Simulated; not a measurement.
# K2OsO2Cl4, a composed functional: a self-consistent calculation at fixed positions

Program: an electronic-structure code (development build), plane waves with its own PAW datasets. The cell is strained, with displaced atoms. It was generated, and needn't be a real material.

## Input

Lengths are in Å, energies in eV and positions fractional. Keys for the starting density, mixing and convergence are left out.

```yaml
crystal:
  lattice:
    - [-3.540925, 3.543218, 4.389119]
    - [3.572573, -3.507037, 4.385498]
    - [3.534771, 3.500883, -4.360218]
  atoms:
    - { symbol: K, position: [0.753658, 0.257614, 0.506097] }
    - { symbol: K, position: [0.251169, 0.74752, 0.496757] }
    - { symbol: Os, position: [0.000725, 0.994102, 0.006484] }
    - { symbol: O, position: [0.20126, 0.214253, 0.016162] }
    - { symbol: O, position: [0.793986, 0.78515, 0.99185] }
    - { symbol: Cl, position: [0.239183, 0.24447, 0.473428] }
    - { symbol: Cl, position: [0.252225, 0.76285, 0.012621] }
    - { symbol: Cl, position: [0.753631, 0.760808, 0.519536] }
    - { symbol: Cl, position: [0.763826, 0.241536, 0.00484] }
kpoints:
  mp_grid: { grid: [3, 3, 4], shift: [0.0, 0.5, 0.5] }
magnetization:
  spin_polarized: false
scf:
  occupations: { method: fermi_dirac, width: 0.0211 }
  lower_state_search: "off"
hamiltonian:
  pseudopotentials: { kind: paw }
  xc: { exchange: r2scan, correlation: pbesol }
basis:
  ecutwfc: 500
```

## Result

- Free energy: -19996.1848 eV per cell, -2221.7983 eV per atom (its zero depends on the PAW datasets)
- Energy extrapolated to zero smearing: -19996.1848 eV per cell
- Valence electrons: 74
- k-points at the start of the run: 18
- Spin: not polarised

Electrons near each atom are the smooth valence density's integral over a sphere (radii in Å: K 1.40, Os 1.40, O 0.95, Cl 1.28). The spheres may overlap, only waves up to 11 Å⁻¹ are summed, and the values aren't ionic charges.

| Atom | Electrons |
|---|---|
| K 1 | 7.80 |
| K 2 | 7.80 |
| Os 3 | 15.52 |
| O 4 | 5.62 |
| O 5 | 5.66 |
| Cl 6 | 6.31 |
| Cl 7 | 6.26 |
| Cl 8 | 6.27 |
| Cl 9 | 6.27 |

Long-wave Fourier components of the smooth valence density, as its integral over the cell times exp(-iG·r), in electrons:

| h k l | d, Å | Re | Im |
|---|---|---|---|
| 0 1 0 | 5.542 | 16.4 | 0.45 |
| 1 0 0 | 5.515 | 17.2 | -0.02 |
| 1 0 -1 | 5.503 | 19.1 | 0.59 |
| 0 1 -1 | 5.471 | 17.7 | 1.01 |
| 1 -1 0 | 5.008 | 9.52 | 0.45 |
| 0 0 1 | 4.999 | 9.56 | -1.51 |
| 1 1 -1 | 4.387 | 10.4 | 0.53 |
| 1 -1 -1 | 3.554 | 14.2 | 0.17 |
| 1 -1 1 | 3.522 | 14.3 | -0.78 |
| 1 1 0 | 3.315 | 12.4 | -0.73 |
| 2 0 -1 | 3.301 | 13.1 | 0.20 |
| 0 2 -1 | 3.299 | 12.3 | -0.02 |
| 1 1 -2 | 3.280 | 13.1 | 1.11 |
| 0 1 1 | 2.991 | 9.91 | -0.14 |

This state isn't known to be the ground state.
